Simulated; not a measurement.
# GeO6H4Cr2, PBE: a self-consistent calculation at fixed positions

Program: an electronic-structure code (development build), plane waves with its own PAW datasets. The cell is a stack of two films. It was generated, and needn't be a real material.

## Input

Lengths are in Å, energies in eV and positions fractional. Keys for the starting density, mixing and convergence are left out.

```yaml
crystal:
  lattice:
    - [3.182189, 0.005095, 0.043645]
    - [-0.007597, -4.684856, 0.022223]
    - [0.122125, -0.041702, 8.84388]
  atoms:
    - { symbol: Ge, position: [0.034083, 0.588784, 0.153038] }
    - { symbol: O, position: [0.50756, 0.348168, 0.069344] }
    - { symbol: O, position: [0.519162, 0.804073, 0.293091] }
    - { symbol: H, position: [0.558983, 0.160743, 0.041608] }
    - { symbol: H, position: [0.450035, 0.995037, 0.295622] }
    - { symbol: O, position: [0.499786, 0.883041, 0.883153] }
    - { symbol: O, position: [0.049429, 0.896921, 0.642122] }
    - { symbol: H, position: [0.5345, 0.078516, 0.815817] }
    - { symbol: H, position: [0.003373, 0.715817, 0.56077] }
    - { symbol: Cr, position: [0.505765, 0.134191, 0.570584], spin: 3.0 }
    - { symbol: Cr, position: [0.026032, 0.635291, 0.841648], spin: 3.0 }
    - { symbol: O, position: [0.499597, 0.370755, 0.726667] }
    - { symbol: O, position: [0.004683, 0.420172, 0.474067] }
kpoints:
  mp_grid: { grid: [6, 4, 2], shift: [0.5, 0.5, 0.5] }
magnetization:
  spin_polarized: true
scf:
  occupations: { method: gaussian, width: 0.0116 }
hamiltonian:
  pseudopotentials: { kind: paw }
  xc: pbe
basis:
  ecutwfc: 420
```

## Result

- Free energy: -14515.4225 eV per cell, -1116.5710 eV per atom (its zero depends on the PAW datasets)
- Energy extrapolated to zero smearing: -14515.4225 eV per cell
- Valence electrons: 82
- k-points at the start of the run: 24
- Spin: collinear
- Total spin moment of the cell: about 6.0 μB

Electrons near each atom are the smooth valence density's integral over a sphere (radii in Å: Ge 1.40, O 0.95, H 0.66, Cr 1.40). The spheres may overlap, only waves up to 11 Å⁻¹ are summed, and the values aren't ionic charges. The spin moments are the program's own, from other spheres that don't overlap.

| Atom | Electrons | Spin moment, μB |
|---|---|---|
| Ge 1 | 12.71 | 0.01 |
| O 2 | 5.89 | 0.01 |
| O 3 | 5.80 | -0.01 |
| H 4 | 1.15 | 0.00 |
| H 5 | 1.18 | 0.00 |
| O 6 | 5.79 | 0.00 |
| O 7 | 5.78 | -0.03 |
| H 8 | 0.82 | 0.01 |
| H 9 | 0.74 | 0.01 |
| Cr 10 | 13.74 | 2.11 |
| Cr 11 | 13.26 | 2.58 |
| O 12 | 5.69 | 0.01 |
| O 13 | 5.46 | -0.10 |

Long-wave Fourier components of the smooth valence density, as its integral over the cell times exp(-iG·r), in electrons:

| h k l | d, Å | Re | Im |
|---|---|---|---|
| 0 0 1 | 8.841 | 0.68 | 11.1 |
| 0 1 0 | 4.685 | -9.72 | 7.07 |
| 0 0 2 | 4.420 | -3.04 | -10.0 |
| 0 1 1 | 4.156 | -10.2 | 19.6 |
| 0 1 -1 | 4.123 | -16.0 | 5.39 |
| 0 1 2 | 3.231 | -8.43 | -14.7 |
| 0 1 -2 | 3.200 | 17.2 | -14.5 |
| 1 0 0 | 3.181 | -1.01 | -3.99 |
| 1 0 1 | 3.020 | 6.02 | -3.28 |
| 1 0 -1 | 2.967 | 4.08 | 1.32 |
| 0 0 3 | 2.947 | -16.4 | 6.29 |
| 1 -1 0 | 2.636 | -22.2 | -16.5 |
| 1 1 0 | 2.628 | -16.4 | 20.3 |
| 1 0 2 | 2.616 | -5.14 | 2.53 |

This state isn't known to be the ground state.
